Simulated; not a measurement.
# O2Tb4, a composed functional: a self-consistent calculation at fixed positions

Program: an electronic-structure code (development build), plane waves with its own PAW datasets. The cell is a known structure type with other elements put in, at an estimated volume. It was generated, and needn't be a real material.

## Input

Lengths are in Å, energies in eV and positions fractional. Keys for the starting density, mixing and convergence are left out.

```yaml
crystal:
  lattice:
    - [4.897175, 0.0, 0.0]
    - [-2.448588, 4.241082, 0.0]
    - [0.0, 0.0, 6.130606]
  atoms:
    - { symbol: O, position: [0.3333, 0.6667, 0.25] }
    - { symbol: O, position: [0.6666, 0.3333, 0.75] }
    - { symbol: Tb, position: [0.3333, 0.6667, 0.75] }
    - { symbol: Tb, position: [0.6666, 0.3333, 0.25] }
    - { symbol: Tb, position: [0.0, 0.0, 0.0] }
    - { symbol: Tb, position: [0.0, 0.0, 0.5] }
kpoints:
  mp_grid: { grid: [4, 4, 3], shift: [0.0, 0.0, 0.0] }
magnetization:
  spin_polarized: false
scf:
  occupations: { method: fermi_dirac }
  lower_state_search: "off"
hamiltonian:
  pseudopotentials: { kind: paw }
  xc: { exchange: { b88: 0.13, slater: 0.87 }, correlation: lyp }
basis:
  ecutwfc: 420
```

## Result

- Free energy: -39847.0277 eV per cell, -6641.1713 eV per atom (its zero depends on the PAW datasets)
- Energy extrapolated to zero smearing: -39845.6368 eV per cell
- Valence electrons: 88
- k-points at the start of the run: 14
- Spin: not polarised

Electrons near each atom are the smooth valence density's integral over a sphere (radii in Å: O 0.95, Tb 1.40). The spheres may overlap, only waves up to 11 Å⁻¹ are summed, and the values aren't ionic charges.

| Atom | Electrons |
|---|---|
| O 1 | 5.35 |
| O 2 | 5.35 |
| Tb 3 | 16.96 |
| Tb 4 | 16.96 |
| Tb 5 | 17.10 |
| Tb 6 | 17.10 |

Long-wave Fourier components of the smooth valence density, as its integral over the cell times exp(-iG·r), in electrons:

| h k l | d, Å | Re | Im |
|---|---|---|---|
| 0 1 0 | 4.241 | 9.31 | 0.00 |
| 1 0 0 | 4.241 | 9.30 | -0.01 |
| 1 -1 0 | 4.241 | 9.30 | -0.01 |
| 0 1 1 | 3.488 | -14.0 | 0.00 |
| 0 1 -1 | 3.488 | 14.0 | 0.00 |
| 1 0 1 | 3.488 | 14.0 | 0.00 |
| 1 0 -1 | 3.488 | -14.0 | 0.00 |
| 1 -1 1 | 3.488 | -14.0 | 0.00 |
| 1 -1 -1 | 3.488 | 14.0 | 0.00 |
| 0 0 2 | 3.065 | -9.36 | 0.00 |
| 0 1 2 | 2.484 | 33.4 | 0.00 |
| 0 1 -2 | 2.484 | 33.4 | 0.00 |
| 1 0 2 | 2.484 | 33.4 | 0.00 |
| 1 0 -2 | 2.484 | 33.4 | 0.00 |

This state isn't known to be the ground state.
